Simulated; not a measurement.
# MnCl2, BLYP: a self-consistent calculation at fixed positions

Program: an electronic-structure code (development build), plane waves with its own PAW datasets. The cell matches entry 9009130 of the Crystallography Open Database, at 1.048 times its volume per atom.

## Input

Lengths are in Å, energies in eV and positions fractional. Keys for the starting density, mixing and convergence are left out.

```yaml
crystal:
  lattice:
    - [1.87177933, 1.08067581, 5.91426409]
    - [-1.87177933, 1.08067581, 5.91426409]
    - [0.0, -2.16134146, 5.91426409]
  atoms:
    - { symbol: Mn, position: [0.0, 0.0, 0.0] }
    - { symbol: Cl, position: [0.25, 0.25, 0.25] }
    - { symbol: Cl, position: [0.75, 0.75, 0.75] }
kpoints:
  mp_grid: { grid: [6, 6, 6], shift: [0.0, 0.0, 0.0] }
magnetization:
  spin_polarized: false
scf:
  occupations: { method: fermi_dirac }
  lower_state_search: "off"
hamiltonian:
  pseudopotentials: { kind: paw }
  xc: blyp
basis:
  ecutwfc: 420
```

## Result

- Free energy: -6076.1486 eV per cell, -2025.3829 eV per atom (its zero depends on the PAW datasets)
- Energy extrapolated to zero smearing: -6076.0361 eV per cell
- Valence electrons: 29
- k-points at the start of the run: 32
- Spin: not polarised

Electrons near each atom are the smooth valence density's integral over a sphere (radii in Å: Mn 1.40, Cl 1.28). The spheres may overlap, only waves up to 11 Å⁻¹ are summed, and the values aren't ionic charges.

| Atom | Electrons |
|---|---|
| Mn 1 | 13.90 |
| Cl 2 | 6.14 |
| Cl 3 | 6.14 |

Long-wave Fourier components of the smooth valence density, as its integral over the cell times exp(-iG·r), in electrons:

| h k l | d, Å | Re | Im |
|---|---|---|---|
| 1 1 1 | 5.914 | 13.3 | 0.00 |
| 0 1 0 | 3.189 | 10.7 | 0.00 |
| 1 0 0 | 3.189 | 10.7 | 0.00 |
| 0 0 1 | 3.189 | 10.7 | 0.00 |
| 1 1 0 | 3.045 | 3.32 | 0.00 |
| 0 1 1 | 3.045 | 3.32 | 0.00 |
| 1 0 1 | 3.045 | 3.32 | 0.00 |
| 2 2 2 | 2.957 | 3.47 | 0.00 |
| 1 2 1 | 2.617 | 15.0 | 0.00 |
| 2 1 1 | 2.617 | 15.0 | 0.00 |
| 1 1 2 | 2.617 | 15.0 | 0.00 |
| 2 2 1 | 2.393 | 8.82 | 0.00 |
| 1 2 2 | 2.393 | 8.82 | 0.00 |
| 2 1 2 | 2.393 | 8.82 | 0.00 |

This state isn't known to be the ground state.
